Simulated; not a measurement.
# V3Y3Ge2Ni, r2SCAN: a self-consistent calculation at fixed positions

Program: an electronic-structure code (development build), plane waves with its own PAW datasets. The cell is a known structure type with other elements put in, at an estimated volume. It was generated, and needn't be a real material.

## Input

Lengths are in Å, energies in eV and positions fractional. Keys for the starting density, mixing and convergence are left out.

```yaml
crystal:
  lattice:
    - [3.487148, 6.039917, 0.0]
    - [-3.487148, 6.039917, 0.0]
    - [0.0, 0.0, 4.172171]
  atoms:
    - { symbol: V, position: [0.2268, 0.7732, 0.5] }
    - { symbol: V, position: [0.7732, 0.0, 0.5] }
    - { symbol: V, position: [0.0, 0.2268, 0.5] }
    - { symbol: "Y", position: [0.5963, 0.4037, 0.0] }
    - { symbol: "Y", position: [0.4037, 0.0, 0.0] }
    - { symbol: "Y", position: [0.0, 0.5963, 0.0] }
    - { symbol: Ge, position: [0.33333, 0.33334, 0.5] }
    - { symbol: Ge, position: [0.66667, 0.66666, 0.5] }
    - { symbol: Ni, position: [0.0, 0.0, 0.0] }
kpoints:
  mp_grid: { grid: [3, 3, 4], shift: [0.0, 0.0, 0.0] }
magnetization:
  spin_polarized: false
scf:
  occupations: { method: fermi_dirac, width: 0.0637 }
  lower_state_search: "off"
hamiltonian:
  pseudopotentials: { kind: paw }
  xc: r2scan
basis:
  ecutwfc: 500
```

## Result

- Free energy: -34783.7534 eV per cell, -3864.8615 eV per atom (its zero depends on the PAW datasets)
- Energy extrapolated to zero smearing: -34783.6331 eV per cell
- Valence electrons: 118
- k-points at the start of the run: 9
- Spin: not polarised

Electrons near each atom are the smooth valence density's integral over a sphere (radii in Å: V 1.40, Y 1.40, Ge 1.40, Ni 1.38). The spheres may overlap, only waves up to 11 Å⁻¹ are summed, and the values aren't ionic charges.

| Atom | Electrons |
|---|---|
| V 1 | 12.01 |
| V 2 | 12.01 |
| V 3 | 12.01 |
| Y 4 | 8.89 |
| Y 5 | 8.89 |
| Y 6 | 8.89 |
| Ge 7 | 13.18 |
| Ge 8 | 13.18 |
| Ni 9 | 17.80 |

Long-wave Fourier components of the smooth valence density, as its integral over the cell times exp(-iG·r), in electrons:

| h k l | d, Å | Re | Im |
|---|---|---|---|
| 1 1 0 | 6.040 | 13.2 | 0.00 |
| 0 1 0 | 6.040 | 13.2 | 0.00 |
| 1 0 0 | 6.040 | 13.2 | 0.00 |
| 0 0 1 | 4.172 | -16.1 | 0.00 |
| 1 2 0 | 3.487 | 21.7 | 2.67 |
| 2 1 0 | 3.487 | 21.7 | -2.67 |
| 1 -1 0 | 3.487 | 21.7 | 2.67 |
| 0 1 1 | 3.433 | 9.32 | 0.00 |
| 0 1 -1 | 3.433 | 9.32 | 0.00 |
| 1 0 1 | 3.433 | 9.32 | 0.00 |
| 1 0 -1 | 3.433 | 9.32 | 0.00 |
| 1 1 1 | 3.433 | 9.32 | 0.00 |
| 1 1 -1 | 3.433 | 9.32 | 0.00 |
| 2 2 0 | 3.020 | 5.28 | 0.00 |

This state isn't known to be the ground state.
